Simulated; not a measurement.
# Zn4Au4Eu4, a composed functional: a self-consistent calculation at fixed positions

Program: an electronic-structure code (development build), plane waves with its own PAW datasets. The cell is a known structure type with other elements put in, then strained and with its atoms displaced. It was generated, and needn't be a real material.

## Input

Lengths are in Å, energies in eV and positions fractional. Keys for the starting density, mixing and convergence are left out.

```yaml
crystal:
  lattice:
    - [7.475863, 0.119812, -0.135398]
    - [0.070644, 4.364518, -0.039462]
    - [-0.156781, -0.077496, 8.542001]
  atoms:
    - { symbol: Zn, position: [0.146423, 0.253609, 0.087459] }
    - { symbol: Zn, position: [0.360437, 0.832877, 0.561156] }
    - { symbol: Zn, position: [0.655078, 0.256561, 0.417039] }
    - { symbol: Zn, position: [0.867638, 0.760874, 0.937067] }
    - { symbol: Au, position: [0.241107, 0.254287, 0.378335] }
    - { symbol: Au, position: [0.226975, 0.766521, 0.847497] }
    - { symbol: Au, position: [0.748222, 0.265754, 0.121886] }
    - { symbol: Au, position: [0.738846, 0.788475, 0.648728] }
    - { symbol: Eu, position: [0.028895, 0.24967, 0.68762] }
    - { symbol: Eu, position: [0.481073, 0.730906, 0.155582] }
    - { symbol: Eu, position: [0.515869, 0.246052, 0.820361] }
    - { symbol: Eu, position: [0.960053, 0.708664, 0.333215] }
kpoints:
  mp_grid: { grid: [3, 4, 2], shift: [0.0, 0.0, 0.5] }
magnetization:
  spin_polarized: false
scf:
  occupations: { method: gaussian, width: 0.0387 }
  lower_state_search: "off"
hamiltonian:
  pseudopotentials: { kind: paw }
  xc:
    exchange: { pbe: { weight: 1.0, kappa: 1.186, mu: 0.1509 } }
    correlation: { pbe: { weight: 1.0, beta: 0.0594 } }
basis:
  ecutwfc: 420
```

## Result

- Free energy: -100105.1571 eV per cell, -8342.0964 eV per atom (its zero depends on the PAW datasets)
- Energy extrapolated to zero smearing: -100105.0660 eV per cell
- Valence electrons: 192
- k-points at the start of the run: 12
- Spin: not polarised

Electrons near each atom are the smooth valence density's integral over a sphere (radii in Å: Zn 1.40, Au 1.40, Eu 1.40). The spheres may overlap, only waves up to 11 Å⁻¹ are summed, and the values aren't ionic charges.

| Atom | Electrons |
|---|---|
| Zn 1 | 11.10 |
| Zn 2 | 11.17 |
| Zn 3 | 11.08 |
| Zn 4 | 11.14 |
| Au 5 | 17.91 |
| Au 6 | 17.90 |
| Au 7 | 17.90 |
| Au 8 | 17.85 |
| Eu 9 | 14.76 |
| Eu 10 | 14.73 |
| Eu 11 | 14.74 |
| Eu 12 | 14.73 |

Long-wave Fourier components of the smooth valence density, as its integral over the cell times exp(-iG·r), in electrons:

| h k l | d, Å | Re | Im |
|---|---|---|---|
| 0 0 1 | 8.537 | 1.07 | 3.34 |
| 1 0 0 | 7.469 | 2.42 | 0.93 |
| 1 0 -1 | 5.724 | -3.82 | 3.27 |
| 1 0 1 | 5.524 | 2.06 | 3.71 |
| 0 1 0 | 4.362 | 3.86 | -2.32 |
| 0 0 2 | 4.268 | -12.1 | -0.27 |
| 0 1 -1 | 3.912 | 13.1 | -10.1 |
| 0 1 1 | 3.858 | -22.5 | 13.1 |
| 1 1 0 | 3.820 | -6.87 | -2.28 |
| 1 0 -2 | 3.765 | -26.7 | -5.61 |
| 2 0 0 | 3.735 | -20.1 | -5.09 |
| 1 -1 0 | 3.716 | -1.68 | -3.59 |
| 1 0 2 | 3.650 | 21.4 | 6.65 |
| 1 1 -1 | 3.531 | 21.4 | 1.26 |

This state isn't known to be the ground state.
